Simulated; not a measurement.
# La2Co2O3Se2, a composed functional: a self-consistent calculation at fixed positions

Program: an electronic-structure code (development build), plane waves with its own PAW datasets. The cell is a slab in vacuum. It was generated, and needn't be a real material.

## Input

Lengths are in Å, energies in eV and positions fractional. Keys for the starting density, mixing and convergence are left out.

```yaml
crystal:
  lattice:
    - [9.651575, 0.0, 0.0]
    - [0.858173, 3.87509, 0.0]
    - [0.0, 0.0, 14.533215]
  atoms:
    - { symbol: La, position: [0.704437, 0.644546, 0.202161] }
    - { symbol: La, position: [0.4154, 0.325039, 0.100396] }
    - { symbol: Co, position: [0.056794, 0.967214, 0.147924] }
    - { symbol: Co, position: [0.100478, 0.471411, 0.268862] }
    - { symbol: O, position: [0.581485, 0.231358, 0.215376] }
    - { symbol: O, position: [0.54359, 0.730135, 0.07862] }
    - { symbol: O, position: [0.066902, 0.451338, 0.145498] }
    - { symbol: Se, position: [0.830483, 0.069754, 0.029755] }
    - { symbol: Se, position: [0.27964, 0.8878, 0.24939] }
kpoints:
  mp_grid: { grid: [2, 5, 1], shift: [0.0, 0.5, 0.0] }
magnetization:
  spin_polarized: false
scf:
  occupations: { method: fermi_dirac }
  lower_state_search: "off"
hamiltonian:
  pseudopotentials: { kind: paw }
  xc: { exchange: rpbe, correlation: pbe }
basis:
  ecutwfc: 420
```

## Result

- Free energy: -35443.5516 eV per cell, -3938.1724 eV per atom (its zero depends on the PAW datasets)
- Energy extrapolated to zero smearing: -35443.3796 eV per cell
- Valence electrons: 106
- k-points at the start of the run: 6
- Spin: not polarised

Electrons near each atom are the smooth valence density's integral over a sphere (radii in Å: La 1.40, Co 1.39, O 0.95, Se 1.40). The spheres may overlap, only waves up to 11 Å⁻¹ are summed, and the values aren't ionic charges.

| Atom | Electrons |
|---|---|
| La 1 | 8.26 |
| La 2 | 8.29 |
| Co 3 | 16.51 |
| Co 4 | 16.56 |
| O 5 | 5.69 |
| O 6 | 5.65 |
| O 7 | 5.59 |
| Se 8 | 14.73 |
| Se 9 | 14.98 |

Long-wave Fourier components of the smooth valence density, as its integral over the cell times exp(-iG·r), in electrons:

| h k l | d, Å | Re | Im |
|---|---|---|---|
| 0 0 1 | 14.533 | 45.3 | -78.1 |
| 1 0 0 | 9.423 | 16.7 | -10.5 |
| 1 0 1 | 7.907 | -14.3 | -2.52 |
| 1 0 -1 | 7.907 | 24.0 | 23.3 |
| 0 0 2 | 7.267 | -29.3 | -43.6 |
| 1 0 2 | 5.754 | -4.85 | 23.8 |
| 1 0 -2 | 5.754 | -9.33 | 31.5 |
| 0 0 3 | 4.844 | -13.2 | 9.64 |
| 2 0 0 | 4.712 | 4.82 | -16.7 |
| 2 0 1 | 4.482 | -16.5 | 0.56 |
| 2 0 -1 | 4.482 | 30.4 | 8.54 |
| 1 0 3 | 4.308 | 14.9 | 12.6 |
| 1 0 -3 | 4.308 | -18.9 | 4.03 |
| 2 0 2 | 3.953 | -4.04 | 14.0 |

This state isn't known to be the ground state.
